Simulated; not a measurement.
# B2ErCo2, PBE: a self-consistent calculation at fixed positions

Program: an electronic-structure code (development build), plane waves with its own PAW datasets. The cell is strained, with displaced atoms. It was generated, and needn't be a real material.

## Input

Lengths are in Å, energies in eV and positions fractional. Keys for the starting density, mixing and convergence are left out.

```yaml
crystal:
  lattice:
    - [-0.012175, 3.577386, -0.063007]
    - [3.631306, -0.012175, 0.099017]
    - [1.681626, 1.864016, -4.638325]
  atoms:
    - { symbol: B, position: [0.398986, 0.352396, 0.253664] }
    - { symbol: B, position: [0.612533, 0.614272, 0.749688] }
    - { symbol: Er, position: [0.96446, 0.008767, 0.014114] }
    - { symbol: Co, position: [0.754505, 0.234212, 0.485819] }
    - { symbol: Co, position: [0.264044, 0.764071, 0.507742] }
kpoints:
  mp_grid: { grid: [6, 5, 4], shift: [0.5, 0.5, 0.0] }
magnetization:
  spin_polarized: false
scf:
  occupations: { method: fermi_dirac }
  lower_state_search: "off"
hamiltonian:
  pseudopotentials: { kind: paw }
  xc: pbe
basis:
  ecutwfc: 420
```

## Result

- Free energy: -22651.8053 eV per cell, -4530.3611 eV per atom (its zero depends on the PAW datasets)
- Energy extrapolated to zero smearing: -22651.5028 eV per cell
- Valence electrons: 62
- k-points at the start of the run: 60
- Spin: not polarised

Electrons near each atom are the smooth valence density's integral over a sphere (radii in Å: B 1.15, Er 1.40, Co 1.39). The spheres may overlap, only waves up to 11 Å⁻¹ are summed, and the values aren't ionic charges.

| Atom | Electrons |
|---|---|
| B 1 | 2.83 |
| B 2 | 2.74 |
| Er 3 | 20.15 |
| Co 4 | 17.19 |
| Co 5 | 17.18 |

Long-wave Fourier components of the smooth valence density, as its integral over the cell times exp(-iG·r), in electrons:

| h k l | d, Å | Re | Im |
|---|---|---|---|
| 0 0 1 | 4.649 | -11.7 | -2.21 |
| 0 1 0 | 3.443 | 16.1 | -1.12 |
| 1 0 1 | 3.377 | 16.2 | 2.12 |
| 0 1 1 | 3.318 | 8.70 | -2.56 |
| 1 0 0 | 3.299 | 11.8 | 3.57 |
| 1 -1 0 | 2.553 | -8.49 | 4.71 |
| 1 1 1 | 2.540 | -7.64 | 1.88 |
| 0 1 -1 | 2.422 | 13.1 | 0.57 |
| 1 0 2 | 2.383 | 9.88 | 0.56 |
| 0 0 2 | 2.325 | 31.3 | -1.20 |
| 1 0 -1 | 2.303 | 11.4 | 3.65 |
| 1 -1 1 | 2.300 | 32.6 | 1.34 |
| 0 1 2 | 2.295 | 17.4 | -2.37 |
| 1 1 0 | 2.241 | 32.2 | 0.84 |

This state isn't known to be the ground state.
